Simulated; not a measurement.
# Y2Ru4, a composed functional: a self-consistent calculation at fixed positions

Program: an electronic-structure code (development build), plane waves with its own PAW datasets. The cell is a known structure type with other elements put in, at an estimated volume. It was generated, and needn't be a real material.

## Input

Lengths are in Å, energies in eV and positions fractional. Keys for the starting density, mixing and convergence are left out.

```yaml
crystal:
  lattice:
    - [0.0, 3.725616, 3.725616]
    - [3.725616, 0.0, 3.725616]
    - [3.725616, 3.725616, 0.0]
  atoms:
    - { symbol: "Y", position: [0.0, 0.0, 0.0] }
    - { symbol: "Y", position: [0.25, 0.25, 0.25] }
    - { symbol: Ru, position: [0.625, 0.625, 0.625] }
    - { symbol: Ru, position: [0.125, 0.625, 0.625] }
    - { symbol: Ru, position: [0.625, 0.625, 0.125] }
    - { symbol: Ru, position: [0.625, 0.125, 0.625] }
kpoints:
  mp_grid: { grid: [4, 4, 4], shift: [0.0, 0.0, 0.0] }
magnetization:
  spin_polarized: false
scf:
  occupations: { method: fermi_dirac }
  lower_state_search: "off"
hamiltonian:
  pseudopotentials: { kind: paw }
  xc: { exchange: rpw86, correlation: pbe }
basis:
  ecutwfc: 420
```

## Result

- Free energy: -31461.4150 eV per cell, -5243.5692 eV per atom (its zero depends on the PAW datasets)
- Energy extrapolated to zero smearing: -31461.2886 eV per cell
- Valence electrons: 86
- k-points at the start of the run: 8
- Spin: not polarised

Electrons near each atom are the smooth valence density's integral over a sphere (radii in Å: Y 1.40, Ru 1.40). The spheres may overlap, only waves up to 11 Å⁻¹ are summed, and the values aren't ionic charges.

| Atom | Electrons |
|---|---|
| Y 1 | 9.07 |
| Y 2 | 9.07 |
| Ru 3 | 15.34 |
| Ru 4 | 15.34 |
| Ru 5 | 15.34 |
| Ru 6 | 15.34 |

Long-wave Fourier components of the smooth valence density, as the integral over the cell of the density times exp(-iG·r), in electrons:

| h k l | d, Å | Re | Im |
|---|---|---|---|
| 0 1 0 | 4.302 | -10.1 | 10.1 |
| 1 0 0 | 4.302 | -10.1 | 10.1 |
| 1 1 1 | 4.302 | -10.1 | -10.1 |
| 0 0 1 | 4.302 | -10.1 | 10.1 |
| 1 -1 0 | 2.634 | 8.78 | 0.00 |
| 0 1 -1 | 2.634 | 8.78 | 0.00 |
| 1 0 -1 | 2.634 | 8.78 | 0.00 |
| 1 1 2 | 2.634 | 8.78 | 0.00 |
| 1 2 1 | 2.634 | 8.78 | 0.00 |
| 2 1 1 | 2.634 | 8.78 | 0.00 |
| 0 2 1 | 2.247 | 13.3 | 13.3 |
| 1 1 -1 | 2.247 | 13.3 | -13.3 |
| 1 2 0 | 2.247 | 13.3 | 13.3 |
| 1 -1 1 | 2.247 | 13.3 | -13.3 |

This state isn't known to be the ground state.
